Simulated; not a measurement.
# Mn3Ni3As3, r2SCAN: a self-consistent calculation at fixed positions

Program: an electronic-structure code (development build), plane waves with its own PAW datasets. The cell is a known structure type with other elements put in, then strained and with its atoms displaced. It was generated, and needn't be a real material.

## Input

Lengths are in Å, energies in eV and positions fractional. Keys for the starting density, mixing and convergence are left out.

```yaml
crystal:
  lattice:
    - [6.549704, 0.010426, -0.033567]
    - [-3.265823, 5.523877, 0.04255]
    - [-0.019233, 0.017047, 3.712836]
  atoms:
    - { symbol: Mn, position: [0.57756, 0.9969, 0.495091] }
    - { symbol: Mn, position: [0.41309, 0.424246, 0.488078] }
    - { symbol: Mn, position: [0.990357, 0.567745, 0.500429] }
    - { symbol: Ni, position: [0.262063, 0.986288, 0.990815] }
    - { symbol: Ni, position: [0.76913, 0.759074, 0.026712] }
    - { symbol: Ni, position: [0.998622, 0.257985, 0.025035] }
    - { symbol: As, position: [0.998178, 0.01315, 0.506648] }
    - { symbol: As, position: [0.333301, 0.677217, 0.994121] }
    - { symbol: As, position: [0.663171, 0.333588, 0.005804] }
kpoints:
  mp_grid: { grid: [3, 3, 5], shift: [0.0, 0.0, 0.0] }
magnetization:
  spin_polarized: false
scf:
  occupations: { method: fermi_dirac }
  lower_state_search: "off"
hamiltonian:
  pseudopotentials: { kind: paw }
  xc: r2scan
basis:
  ecutwfc: 500
```

## Result

- Free energy: -43837.6839 eV per cell, -4870.8538 eV per atom (its zero depends on the PAW datasets)
- Energy extrapolated to zero smearing: -43837.4389 eV per cell
- Valence electrons: 144
- k-points at the start of the run: 23
- Spin: not polarised

Electrons near each atom are the smooth valence density's integral over a sphere (radii in Å: Mn 1.40, Ni 1.38, As 1.40). The spheres may overlap, only waves up to 11 Å⁻¹ are summed, and the values aren't ionic charges.

| Atom | Electrons |
|---|---|
| Mn 1 | 14.26 |
| Mn 2 | 14.17 |
| Mn 3 | 14.20 |
| Ni 4 | 17.74 |
| Ni 5 | 17.66 |
| Ni 6 | 17.73 |
| As 7 | 14.31 |
| As 8 | 14.34 |
| As 9 | 14.28 |

Long-wave Fourier components of the smooth valence density, as the integral over the cell of the density times exp(-iG·r), in electrons:

| h k l | d, Å | Re | Im |
|---|---|---|---|
| 1 0 0 | 5.643 | 7.11 | 0.20 |
| 1 -1 0 | 5.627 | 2.14 | 0.94 |
| 0 1 0 | 5.529 | 6.58 | 0.41 |
| 0 0 1 | 3.713 | 20.7 | -4.72 |
| 2 -1 0 | 3.275 | 7.21 | 12.6 |
| 1 1 0 | 3.217 | 2.89 | -8.94 |
| 1 -2 0 | 3.208 | 0.88 | -7.53 |
| 1 -1 -1 | 3.118 | -4.55 | -0.78 |
| 1 0 -1 | 3.107 | -2.11 | 0.62 |
| 1 0 1 | 3.096 | 4.92 | -1.54 |
| 0 1 1 | 3.095 | 1.52 | 4.20 |
| 1 -1 1 | 3.080 | 0.23 | -5.69 |
| 0 1 -1 | 3.069 | 3.38 | 1.02 |
| 2 0 0 | 2.822 | 7.79 | 7.28 |

This state isn't known to be the ground state. Spin polarisation was switched off, and a magnetic state may lie much lower.
